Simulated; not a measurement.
# Zr2O2Si2, PBEsol with spin-orbit coupling: a self-consistent calculation at fixed positions

Program: an electronic-structure code (development build), plane waves with its own PAW datasets. The cell matches entry 1538428 of the Crystallography Open Database, at 1.013 times its volume per atom.

## Input

Lengths are in Å, energies in eV and positions fractional. Keys for the starting density, mixing and convergence are left out.

```yaml
crystal:
  lattice:
    - [3.53521804, 0.0, 0.0]
    - [0.0, 3.53521804, 0.0]
    - [0.0, 0.0, 7.96428383]
  atoms:
    - { symbol: Zr, position: [0.0, 0.5, 0.27] }
    - { symbol: Zr, position: [0.5, 0.0, 0.73] }
    - { symbol: O, position: [0.0, 0.5, 0.625] }
    - { symbol: O, position: [0.5, 0.0, 0.375] }
    - { symbol: Si, position: [0.0, 0.0, 0.0] }
    - { symbol: Si, position: [0.5, 0.5, 0.0] }
kpoints:
  mp_grid: { grid: [5, 5, 3], shift: [0.0, 0.0, 0.5] }
magnetization:
  noncollinear: true
  spin_orbit: true
scf:
  occupations: { method: fermi_dirac }
hamiltonian:
  pseudopotentials: { kind: paw_fr }
  xc: pbesol
basis:
  ecutwfc: 420
```

## Result

- Free energy: -10626.5989 eV per cell, -1771.0998 eV per atom (its zero depends on the PAW datasets)
- Energy extrapolated to zero smearing: -10626.5696 eV per cell
- Valence electrons: 44
- k-points at the start of the run: 12
- Spin: spinor wavefunctions, with every site's spin moment under 0.01 μB

Electrons near each atom are the smooth valence density's integral over a sphere (radii in Å: Zr 1.40, O 0.95, Si 1.40). The spheres may overlap, only waves up to 11 Å⁻¹ are summed, and the values aren't ionic charges.

| Atom | Electrons |
|---|---|
| Zr 1 | 9.77 |
| Zr 2 | 9.77 |
| O 3 | 5.43 |
| O 4 | 5.43 |
| Si 5 | 3.67 |
| Si 6 | 3.67 |

Long-wave Fourier components of the smooth valence density, as its integral over the cell times exp(-iG·r), in electrons:

| h k l | d, Å | Re | Im |
|---|---|---|---|
| 0 0 1 | 7.964 | -4.08 | 0.00 |
| 0 0 2 | 3.982 | -10.9 | 0.00 |
| 0 1 1 | 3.231 | 0.00 | 5.96 |
| 0 1 -1 | 3.231 | 0.00 | -5.96 |
| 1 0 1 | 3.231 | 0.00 | -5.96 |
| 1 0 -1 | 3.231 | 0.00 | 5.96 |
| 0 0 3 | 2.655 | 10.3 | 0.00 |
| 0 1 2 | 2.644 | 0.00 | 5.79 |
| 0 1 -2 | 2.644 | 0.00 | -5.79 |
| 1 0 2 | 2.644 | 0.00 | -5.79 |
| 1 0 -2 | 2.644 | 0.00 | 5.79 |
| 1 1 0 | 2.500 | -15.8 | 0.00 |
| 1 -1 0 | 2.500 | -15.8 | 0.00 |
| 1 1 1 | 2.385 | 7.08 | 0.00 |

This state isn't known to be the ground state.
